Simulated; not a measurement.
# Sc2H4Hf2S4, revPBE: a self-consistent calculation at fixed positions

Program: an electronic-structure code (development build), plane waves with its own PAW datasets. The cell is a stack of two films. It was generated, and needn't be a real material.

## Input

Lengths are in Å, energies in eV and positions fractional. Keys for the starting density, mixing and convergence are left out.

```yaml
crystal:
  lattice:
    - [3.356642, 0.044109, -0.056372]
    - [1.71652, 2.967794, -0.005564]
    - [-0.319806, 0.14819, 18.861947]
  atoms:
    - { symbol: Sc, position: [0.616318, 0.024405, 0.142017] }
    - { symbol: Sc, position: [0.979037, 0.349834, 0.284254] }
    - { symbol: H, position: [0.602232, 0.935439, 0.022277] }
    - { symbol: H, position: [0.971488, 0.306941, 0.167444] }
    - { symbol: H, position: [0.336979, 0.648878, 0.08678] }
    - { symbol: H, position: [0.620338, 0.959982, 0.255318] }
    - { symbol: Hf, position: [0.462281, 0.406558, 0.614332] }
    - { symbol: Hf, position: [0.837309, 0.74478, 0.938252] }
    - { symbol: S, position: [0.519157, 0.388689, 0.863988] }
    - { symbol: S, position: [0.777933, 0.756608, 0.539776] }
    - { symbol: S, position: [0.490787, 0.402769, 0.37642] }
    - { symbol: S, position: [0.81556, 0.763372, 0.704044] }
kpoints:
  mp_grid: { grid: [6, 6, 1], shift: [0.0, 0.5, 0.0] }
magnetization:
  spin_polarized: false
scf:
  occupations: { method: gaussian, width: 0.0455 }
  lower_state_search: "off"
hamiltonian:
  pseudopotentials: { kind: paw }
  xc: revpbe
basis:
  ecutwfc: 420
```

## Result

- Free energy: -39428.1538 eV per cell, -3285.6795 eV per atom (its zero depends on the PAW datasets)
- Energy extrapolated to zero smearing: -39428.1506 eV per cell
- Valence electrons: 102
- k-points at the start of the run: 18
- Spin: not polarised

Electrons near each atom are the smooth valence density's integral over a sphere (radii in Å: Sc 1.40, H 0.66, Hf 1.40, S 1.32). The spheres may overlap, only waves up to 11 Å⁻¹ are summed, and the values aren't ionic charges.

| Atom | Electrons |
|---|---|
| Sc 1 | 9.56 |
| Sc 2 | 9.80 |
| H 3 | 0.72 |
| H 4 | 0.73 |
| H 5 | 0.64 |
| H 6 | 0.73 |
| Hf 7 | 24.30 |
| Hf 8 | 24.26 |
| S 9 | 5.59 |
| S 10 | 5.63 |
| S 11 | 5.27 |
| S 12 | 5.40 |

Long-wave Fourier components of the smooth valence density, as its integral over the cell times exp(-iG·r), in electrons:

| h k l | d, Å | Re | Im |
|---|---|---|---|
| 0 0 1 | 18.852 | 3.46 | 12.5 |
| 0 0 2 | 9.426 | 8.91 | -9.40 |
| 0 0 3 | 6.284 | 18.7 | 42.8 |
| 0 0 4 | 4.713 | -26.3 | 11.8 |
| 0 0 5 | 3.770 | -1.31 | 15.6 |
| 0 0 6 | 3.142 | -15.8 | 29.4 |
| 1 1 0 | 2.949 | -11.6 | 25.0 |
| 0 1 0 | 2.945 | -15.4 | 4.07 |
| 1 1 -1 | 2.923 | -6.82 | -4.52 |
| 0 1 1 | 2.917 | 6.25 | 9.80 |
| 1 1 1 | 2.904 | -35.7 | 6.98 |
| 0 1 -1 | 2.902 | 23.8 | 31.3 |
| 1 0 0 | 2.882 | -10.4 | 20.7 |
| 1 0 -1 | 2.865 | 17.0 | 24.6 |

This state isn't known to be the ground state.
